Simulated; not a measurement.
# V4Rh12, r2SCAN: a self-consistent calculation at fixed positions

Program: an electronic-structure code (development build), plane waves with its own PAW datasets. The cell is a slab in vacuum. It was generated, and needn't be a real material.

## Input

Lengths are in Å, energies in eV and positions fractional. Keys for the starting density, mixing and convergence are left out.

```yaml
crystal:
  lattice:
    - [5.331229, 0.0, 0.0]
    - [2.693064, 4.691624, 0.0]
    - [0.0, 0.0, 16.626548]
  atoms:
    - { symbol: V, position: [0.21059, 0.126103, 0.06096] }
    - { symbol: V, position: [0.535496, 0.498708, 0.193573] }
    - { symbol: V, position: [0.891061, 0.807285, 0.329872] }
    - { symbol: V, position: [0.288546, 0.121061, 0.455527] }
    - { symbol: Rh, position: [0.692133, 0.152071, 0.061871] }
    - { symbol: Rh, position: [0.049791, 0.502052, 0.194437] }
    - { symbol: Rh, position: [0.381921, 0.799356, 0.330555] }
    - { symbol: Rh, position: [0.764286, 0.110178, 0.45062] }
    - { symbol: Rh, position: [0.668142, 0.669395, 0.066329] }
    - { symbol: Rh, position: [0.057112, 0.999619, 0.195763] }
    - { symbol: Rh, position: [0.383749, 0.325408, 0.327175] }
    - { symbol: Rh, position: [0.801743, 0.640312, 0.464962] }
    - { symbol: Rh, position: [0.189228, 0.653553, 0.069734] }
    - { symbol: Rh, position: [0.554748, 0.969152, 0.198393] }
    - { symbol: Rh, position: [0.935847, 0.303032, 0.327591] }
    - { symbol: Rh, position: [0.305382, 0.621303, 0.465798] }
kpoints:
  mp_grid: { grid: [4, 4, 1], shift: [0.5, 0.5, 0.0] }
magnetization:
  spin_polarized: false
scf:
  occupations: { method: gaussian, width: 0.0188 }
  lower_state_search: "off"
hamiltonian:
  pseudopotentials: { kind: paw }
  xc: r2scan
basis:
  ecutwfc: 500
```

## Result

- Free energy: -88648.6886 eV per cell, -5540.5430 eV per atom (its zero depends on the PAW datasets)
- Energy extrapolated to zero smearing: -88648.6869 eV per cell
- Valence electrons: 256
- k-points at the start of the run: 8
- Spin: not polarised

Electrons near each atom are the smooth valence density's integral over a sphere (radii in Å: V 1.40, Rh 1.40). The spheres may overlap, only waves up to 11 Å⁻¹ are summed, and the values aren't ionic charges.

| Atom | Electrons |
|---|---|
| V 1 | 12.09 |
| V 2 | 12.33 |
| V 3 | 12.37 |
| V 4 | 12.16 |
| Rh 5 | 16.26 |
| Rh 6 | 16.55 |
| Rh 7 | 16.53 |
| Rh 8 | 16.42 |
| Rh 9 | 16.37 |
| Rh 10 | 16.50 |
| Rh 11 | 16.56 |
| Rh 12 | 16.31 |
| Rh 13 | 16.40 |
| Rh 14 | 16.49 |
| Rh 15 | 16.53 |
| Rh 16 | 16.28 |

Long-wave Fourier components of the smooth valence density, as the integral over the cell of the density times exp(-iG·r), in electrons:

| h k l | d, Å | Re | Im |
|---|---|---|---|
| 0 0 1 | 16.627 | -11.9 | -155 |
| 0 0 2 | 8.313 | 13.7 | -2.22 |
| 0 0 3 | 5.542 | -13.1 | -56.4 |
| 0 1 0 | 4.692 | 0.30 | 9.45 |
| 1 1 0 | 4.647 | -0.53 | 4.17 |
| 1 0 0 | 4.624 | -2.41 | -2.86 |
| 0 1 1 | 4.515 | 6.23 | -0.23 |
| 0 1 -1 | 4.515 | 0.94 | 2.62 |
| 1 1 1 | 4.475 | 0.82 | 0.20 |
| 1 1 -1 | 4.475 | 1.56 | -3.84 |
| 1 0 1 | 4.455 | -6.93 | -0.33 |
| 1 0 -1 | 4.455 | 4.36 | 1.89 |
| 0 0 4 | 4.157 | 12.6 | -4.52 |
| 0 1 2 | 4.086 | 6.19 | 5.70 |

This state isn't known to be the ground state.
